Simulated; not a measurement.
# Mn2S4Yb4, PBE: a self-consistent calculation at fixed positions

Program: an electronic-structure code (development build), plane waves with its own PAW datasets. The cell is a known structure type with other elements put in, then strained and with its atoms displaced. It was generated, and needn't be a real material.

## Input

Lengths are in Å, energies in eV and positions fractional. Keys for the starting density, mixing and convergence are left out.

```yaml
crystal:
  lattice:
    - [-0.143564, -0.031502, 5.682049]
    - [6.644651, -0.082151, -0.161059]
    - [3.319233, 5.84331, -2.953765]
  atoms:
    - { symbol: Mn, position: [0.245718, 0.998264, 0.007898] }
    - { symbol: Mn, position: [0.748035, 0.994986, 0.005459] }
    - { symbol: S, position: [0.898686, 0.30722, 0.784523] }
    - { symbol: S, position: [0.11312, 0.706738, 0.199414] }
    - { symbol: S, position: [0.612261, 0.089698, 0.209127] }
    - { symbol: S, position: [0.387293, 0.911772, 0.793903] }
    - { symbol: Yb, position: [0.157771, 0.199709, 0.313135] }
    - { symbol: Yb, position: [0.841714, 0.766726, 0.716012] }
    - { symbol: Yb, position: [0.347663, 0.502531, 0.704499] }
    - { symbol: Yb, position: [0.639394, 0.503096, 0.288445] }
kpoints:
  mp_grid: { grid: [4, 3, 3], shift: [0.5, 0.0, 0.5] }
magnetization:
  spin_polarized: false
scf:
  occupations: { method: fermi_dirac }
  lower_state_search: "off"
hamiltonian:
  pseudopotentials: { kind: paw }
  xc: pbe
basis:
  ecutwfc: 420
```

## Result

- Free energy: -66594.0618 eV per cell, -6659.4062 eV per atom (its zero depends on the PAW datasets)
- Energy extrapolated to zero smearing: -66593.8093 eV per cell
- Valence electrons: 150
- k-points at the start of the run: 18
- Spin: not polarised

Electrons near each atom are the smooth valence density's integral over a sphere (radii in Å: Mn 1.40, S 1.32, Yb 1.40). The spheres may overlap, only waves up to 11 Å⁻¹ are summed, and the values aren't ionic charges.

| Atom | Electrons |
|---|---|
| Mn 1 | 15.02 |
| Mn 2 | 14.88 |
| S 3 | 5.41 |
| S 4 | 5.51 |
| S 5 | 5.48 |
| S 6 | 5.48 |
| Yb 7 | 22.02 |
| Yb 8 | 22.03 |
| Yb 9 | 22.02 |
| Yb 10 | 22.02 |

Long-wave Fourier components of the smooth valence density, as its integral over the cell times exp(-iG·r), in electrons:

| h k l | d, Å | Re | Im |
|---|---|---|---|
| 0 0 1 | 5.867 | 8.40 | -0.11 |
| 0 1 0 | 5.841 | -1.42 | 2.36 |
| 0 1 1 | 5.715 | 1.16 | -1.00 |
| 1 0 -1 | 5.134 | 1.22 | 1.26 |
| 1 0 0 | 5.086 | -2.15 | -1.24 |
| 1 -1 -1 | 4.424 | -0.83 | 1.05 |
| 1 1 0 | 4.212 | -3.31 | -2.62 |
| 1 -1 0 | 3.545 | 43.4 | -2.29 |
| 1 -1 -2 | 3.519 | -40.5 | -2.50 |
| 1 1 -1 | 3.463 | 40.9 | 6.93 |
| 0 1 -1 | 3.408 | 59.8 | 7.73 |
| 1 1 1 | 3.381 | -37.4 | -2.00 |
| 0 1 2 | 3.333 | 64.1 | -1.26 |
| 0 2 1 | 3.318 | -0.54 | -0.05 |

This state isn't known to be the ground state.
